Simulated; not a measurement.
# Pd4Al2Ir4, PBE: a self-consistent calculation at fixed positions

Program: an electronic-structure code (development build), plane waves with its own PAW datasets. The cell is a known structure type with other elements put in, at an estimated volume. It was generated, and needn't be a real material.

## Input

Lengths are in Å, energies in eV and positions fractional. Keys for the starting density, mixing and convergence are left out.

```yaml
crystal:
  lattice:
    - [0.0, 5.190885, 0.0]
    - [4.508236, -2.595442, 0.0]
    - [1.51307, 0.0, -6.802553]
  atoms:
    - { symbol: Pd, position: [0.25821, 0.2537, 0.99652] }
    - { symbol: Pd, position: [0.00451, 0.7463, 0.50348] }
    - { symbol: Pd, position: [0.74179, 0.7463, 0.00348] }
    - { symbol: Pd, position: [0.99549, 0.2537, 0.49652] }
    - { symbol: Al, position: [0.11899, 0.0, 0.75] }
    - { symbol: Al, position: [0.88101, 0.0, 0.25] }
    - { symbol: Ir, position: [0.48, 0.6998, 0.64933] }
    - { symbol: Ir, position: [0.7802, 0.3002, 0.85067] }
    - { symbol: Ir, position: [0.52, 0.3002, 0.35067] }
    - { symbol: Ir, position: [0.2198, 0.6998, 0.14933] }
kpoints:
  mp_grid: { grid: [4, 4, 3], shift: [0.0, 0.5, 0.0] }
magnetization:
  spin_polarized: false
scf:
  occupations: { method: gaussian, width: 0.2582 }
  lower_state_search: "off"
hamiltonian:
  pseudopotentials: { kind: paw }
  xc: pbe
basis:
  ecutwfc: 420
```

## Result

- Free energy: -76703.6581 eV per cell, -7670.3658 eV per atom (its zero depends on the PAW datasets)
- Energy extrapolated to zero smearing: -76703.4078 eV per cell
- Valence electrons: 146
- k-points at the start of the run: 16
- Spin: not polarised

Electrons near each atom are the smooth valence density's integral over a sphere (radii in Å: Pd 1.40, Al 1.40, Ir 1.40). The spheres may overlap, only waves up to 11 Å⁻¹ are summed, and the values aren't ionic charges.

| Atom | Electrons |
|---|---|
| Pd 1 | 17.71 |
| Pd 2 | 17.71 |
| Pd 3 | 17.71 |
| Pd 4 | 17.71 |
| Al 5 | 2.92 |
| Al 6 | 2.92 |
| Ir 7 | 15.64 |
| Ir 8 | 15.64 |
| Ir 9 | 15.64 |
| Ir 10 | 15.64 |

Long-wave Fourier components of the smooth valence density, as its integral over the cell times exp(-iG·r), in electrons:

| h k l | d, Å | Re | Im |
|---|---|---|---|
| 1 0 0 | 4.471 | 8.67 | 0.00 |
| 1 -1 0 | 4.471 | 8.67 | 0.00 |
| 0 1 0 | 4.401 | -14.7 | 0.00 |
| 1 0 1 | 3.941 | -26.6 | 0.00 |
| 1 -1 -1 | 3.941 | 26.6 | 0.00 |
| 1 0 -1 | 3.560 | 2.71 | 0.00 |
| 1 -1 1 | 3.560 | -2.71 | 0.00 |
| 0 0 2 | 3.401 | 35.9 | 0.00 |
| 0 1 2 | 3.028 | 40.0 | 0.00 |
| 1 0 2 | 2.864 | 6.25 | 0.00 |
| 1 -1 -2 | 2.864 | 6.25 | 0.00 |
| 2 -1 0 | 2.595 | -5.16 | 0.00 |
| 1 0 -2 | 2.574 | 39.6 | 0.00 |
| 1 -1 2 | 2.574 | 39.6 | 0.00 |

This state isn't known to be the ground state.
